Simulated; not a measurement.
# Sb2F6, a composed functional: a self-consistent calculation at fixed positions

Program: an electronic-structure code (development build), plane waves with its own PAW datasets. The cell matches entry 1527327 of the Crystallography Open Database, at 1.042 times its volume per atom.

## Input

Lengths are in Å, energies in eV and positions fractional. Keys for the starting density, mixing and convergence are left out.

```yaml
crystal:
  lattice:
    - [2.50907853, 3.78135875, 0.0]
    - [2.50907853, -3.78135875, 0.0]
    - [0.0, 0.0, -7.35996368]
  atoms:
    - { symbol: Sb, position: [0.2138, 0.7862, 0.75] }
    - { symbol: Sb, position: [0.7862, 0.2138, 0.25] }
    - { symbol: F, position: [0.6004, 0.7056, 0.75] }
    - { symbol: F, position: [0.7056, 0.6004, 0.25] }
    - { symbol: F, position: [0.0338, 0.4458, 0.9315] }
    - { symbol: F, position: [0.0338, 0.4458, 0.5685] }
    - { symbol: F, position: [0.4458, 0.0338, 0.0685] }
    - { symbol: F, position: [0.4458, 0.0338, 0.4315] }
kpoints:
  mp_grid: { grid: [4, 4, 3], shift: [0.5, 0.5, 0.5] }
magnetization:
  spin_polarized: false
scf:
  occupations: { method: methfessel_paxton, width: 0.0743 }
  lower_state_search: "off"
hamiltonian:
  pseudopotentials: { kind: paw }
  xc: { exchange: slater, correlation: lyp }
basis:
  ecutwfc: 420
```

## Result

- Free energy: -17261.6634 eV per cell, -2157.7079 eV per atom (its zero depends on the PAW datasets)
- Energy extrapolated to zero smearing: -17261.6634 eV per cell
- Valence electrons: 72
- k-points at the start of the run: 12
- Spin: not polarised

Electrons near each atom are the smooth valence density's integral over a sphere (radii in Å: Sb 1.40, F 0.96). The spheres may overlap, only waves up to 11 Å⁻¹ are summed, and the values aren't ionic charges.

| Atom | Electrons |
|---|---|
| Sb 1 | 13.28 |
| Sb 2 | 13.28 |
| F 3 | 6.68 |
| F 4 | 6.68 |
| F 5 | 6.67 |
| F 6 | 6.67 |
| F 7 | 6.67 |
| F 8 | 6.67 |

Long-wave Fourier components of the smooth valence density, as its integral over the cell times exp(-iG·r), in electrons:

| h k l | d, Å | Re | Im |
|---|---|---|---|
| 0 1 0 | 4.181 | -1.38 | 2.78 |
| 1 0 0 | 4.181 | -1.38 | 2.78 |
| 1 -1 0 | 3.781 | -29.1 | 0.00 |
| 0 0 2 | 3.680 | -16.4 | 0.00 |
| 0 1 1 | 3.636 | -20.9 | -6.26 |
| 0 1 -1 | 3.636 | 20.9 | 6.26 |
| 1 0 1 | 3.636 | 20.9 | 6.26 |
| 1 0 -1 | 3.636 | -20.9 | -6.26 |
| 1 -1 1 | 3.363 | -3.63 | 0.00 |
| 1 -1 -1 | 3.363 | 3.63 | 0.00 |
| 0 1 2 | 2.763 | 1.96 | -11.6 |
| 0 1 -2 | 2.763 | 1.96 | -11.6 |
| 1 0 2 | 2.763 | 1.96 | -11.6 |
| 1 0 -2 | 2.763 | 1.96 | -11.6 |

This state isn't known to be the ground state.
